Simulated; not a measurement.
# Sm2N2, PBE +U with spin-orbit coupling: a self-consistent calculation at fixed positions

Program: an electronic-structure code (development build), plane waves with its own PAW datasets. The cell is a known structure type with other elements put in, at an estimated volume. It was generated, and needn't be a real material.

## Input

Lengths are in Å, energies in eV and positions fractional. Keys for the starting density, mixing and convergence are left out.

```yaml
crystal:
  lattice:
    - [2.508077, 2.508077, 5.016154]
    - [-2.508077, 2.508077, 0.0]
    - [2.508077, 2.508077, 0.0]
  atoms:
    - { symbol: Sm, position: [0.0, 0.5, 0.5], spin: 5, spin_axis: [0.20982, -0.07109, 0.97515] }
    - { symbol: Sm, position: [0.5, 0.0, 0.5], spin: 5, spin_axis: [0.20982, -0.07109, 0.97515] }
    - { symbol: "N", position: [0.0, 0.0, 0.0] }
    - { symbol: "N", position: [0.5, 0.5, 0.0] }
kpoints:
  mp_grid: { grid: [4, 5, 6], shift: [0.0, 0.5, 0.0] }
magnetization:
  noncollinear: true
  spin_orbit: true
scf:
  occupations: { method: fermi_dirac }
hamiltonian:
  pseudopotentials: { kind: paw_fr }
  xc: pbe
  hubbard:
    projectors: all-electron-ortho-atomic
    sites: [{ species: Sm, l: f, u_eff: 7.17 }]
basis:
  ecutwfc: 420
```

## Result

- Free energy: -17276.7791 eV per cell, -4319.1948 eV per atom (its zero depends on the PAW datasets)
- Energy extrapolated to zero smearing: -17276.7761 eV per cell
- Valence electrons: 42
- k-points at the start of the run: 62
- Spin: spinor wavefunctions
- Total spin moment of the cell: about (0.1, 0.0, 9.9) μB

Electrons near each atom are the smooth valence density's integral over a sphere (radii in Å: Sm 1.40, N 1.02). The spheres may overlap, only waves up to 11 Å⁻¹ are summed, and the values aren't ionic charges. The spin moments are the program's own, under a smooth weight round each atom that overlaps its neighbours', so an atom can show some of a neighbour's spin and they needn't add up to the total.

| Atom | Electrons | Spin moment (x, y, z), μB |
|---|---|---|
| Sm 1 | 13.71 | 0.02, 0.01, 4.71 |
| Sm 2 | 13.71 | 0.02, 0.01, 4.71 |
| N 3 | 4.80 | 0.00, 0.00, -0.04 |
| N 4 | 4.80 | 0.00, 0.00, -0.04 |

Eigenvalues of the Hubbard occupation matrices (spin and orbital together):

- Sm 1 4f: 0.00 0.00 0.00 0.01 0.01 0.01 0.01 0.02 0.02 0.99 0.99 0.99 1.00 1.00
- Sm 2 4f: 0.00 0.00 0.00 0.01 0.01 0.01 0.01 0.02 0.02 0.99 0.99 0.99 1.00 1.00

Long-wave Fourier components of the smooth valence density, as its integral over the cell times exp(-iG·r), in electrons:

| h k l | d, Å | Re | Im |
|---|---|---|---|
| 0 0 1 | 2.896 | -9.80 | 0.00 |
| 1 1 0 | 2.896 | -9.80 | 0.00 |
| 1 -1 0 | 2.896 | -9.80 | 0.00 |
| 2 0 1 | 2.896 | -9.80 | 0.00 |
| 1 1 1 | 2.508 | 20.0 | 0.00 |
| 1 -1 1 | 2.508 | 20.0 | 0.00 |
| 2 0 0 | 2.508 | 20.0 | 0.00 |
| 3 1 1 | 1.774 | 11.0 | 0.00 |
| 3 -1 1 | 1.774 | 11.0 | 0.00 |
| 0 2 0 | 1.774 | 11.0 | 0.00 |
| 1 1 -1 | 1.774 | 11.0 | 0.00 |
| 1 -1 -1 | 1.774 | 11.0 | 0.00 |
| 2 0 2 | 1.774 | 11.0 | 0.00 |
| 0 2 1 | 1.512 | -3.27 | 0.00 |

This state isn't known to be the ground state. An open f shell has many self-consistent states, and a run often ends in a higher one.
